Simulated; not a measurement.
# Co2F4, a composed functional: a self-consistent calculation at fixed positions

Program: an electronic-structure code (development build), plane waves with its own PAW datasets. The cell is a known structure type with other elements put in, at an estimated volume. It was generated, and needn't be a real material.

## Input

Lengths are in Å, energies in eV and positions fractional. Keys for the starting density, mixing and convergence are left out.

```yaml
crystal:
  lattice:
    - [4.411821, 0.0, 0.0]
    - [0.0, 4.411821, 0.0]
    - [0.0, 0.0, 2.879192]
  atoms:
    - { symbol: Co, position: [0.0, 0.0, 0.0], spin: 3.0 }
    - { symbol: Co, position: [0.5, 0.5, 0.5], spin: -3.0 }
    - { symbol: F, position: [0.3028, 0.3028, 0.0] }
    - { symbol: F, position: [0.1972, 0.8028, 0.5] }
    - { symbol: F, position: [0.6972, 0.6972, 0.0] }
    - { symbol: F, position: [0.8028, 0.1972, 0.5] }
kpoints:
  mp_grid: { grid: [4, 4, 6], shift: [0, 0, 0] }
magnetization:
  spin_polarized: true
scf:
  occupations: { method: fermi_dirac }
hamiltonian:
  pseudopotentials: { kind: paw }
  xc:
    exchange: pbe
    correlation: pbe
    exx: [{ coeff: 0.156, omega: 0.982 }, { coeff: 0.125 }]
basis:
  ecutwfc: 420
```

## Result

- Free energy: -13482.9626 eV per cell, -2247.1604 eV per atom (its zero depends on the PAW datasets)
- Energy extrapolated to zero smearing: -13482.9626 eV per cell
- Valence electrons: 62
- k-points at the start of the run: 28
- Spin: collinear
- Total spin moment of the cell: about 0.0 μB

Electrons near each atom are the smooth valence density's integral over a sphere (radii in Å: Co 1.39, F 0.96). The spheres may overlap, only waves up to 11 Å⁻¹ are summed, and the values aren't ionic charges. The spin moments are the program's own, from other spheres that don't overlap.

| Atom | Electrons | Spin moment, μB |
|---|---|---|
| Co 1 | 17.65 | 2.50 |
| Co 2 | 17.65 | -2.50 |
| F 3 | 6.87 | -0.03 |
| F 4 | 6.87 | 0.03 |
| F 5 | 6.87 | -0.03 |
| F 6 | 6.87 | 0.03 |

Long-wave Fourier components of the smooth valence density, as its integral over the cell times exp(-iG·r), in electrons:

| h k l | d, Å | Re | Im |
|---|---|---|---|
| 1 1 0 | 3.120 | 27.8 | 0.00 |
| 1 -1 0 | 3.120 | 27.8 | 0.00 |
| 0 1 1 | 2.411 | 15.8 | 0.00 |
| 0 1 -1 | 2.411 | 15.8 | 0.00 |
| 1 0 1 | 2.411 | 15.8 | 0.00 |
| 1 0 -1 | 2.411 | 15.8 | 0.00 |
| 0 2 0 | 2.206 | 6.96 | 0.00 |
| 2 0 0 | 2.206 | 6.96 | 0.00 |
| 1 1 1 | 2.116 | -15.2 | 0.00 |
| 1 1 -1 | 2.116 | -15.2 | 0.00 |
| 1 -1 1 | 2.116 | 15.2 | 0.00 |
| 1 -1 -1 | 2.116 | 15.2 | 0.00 |
| 1 2 0 | 1.973 | 9.23 | 0.00 |
| 1 -2 0 | 1.973 | -9.23 | 0.00 |

This state isn't known to be the ground state.
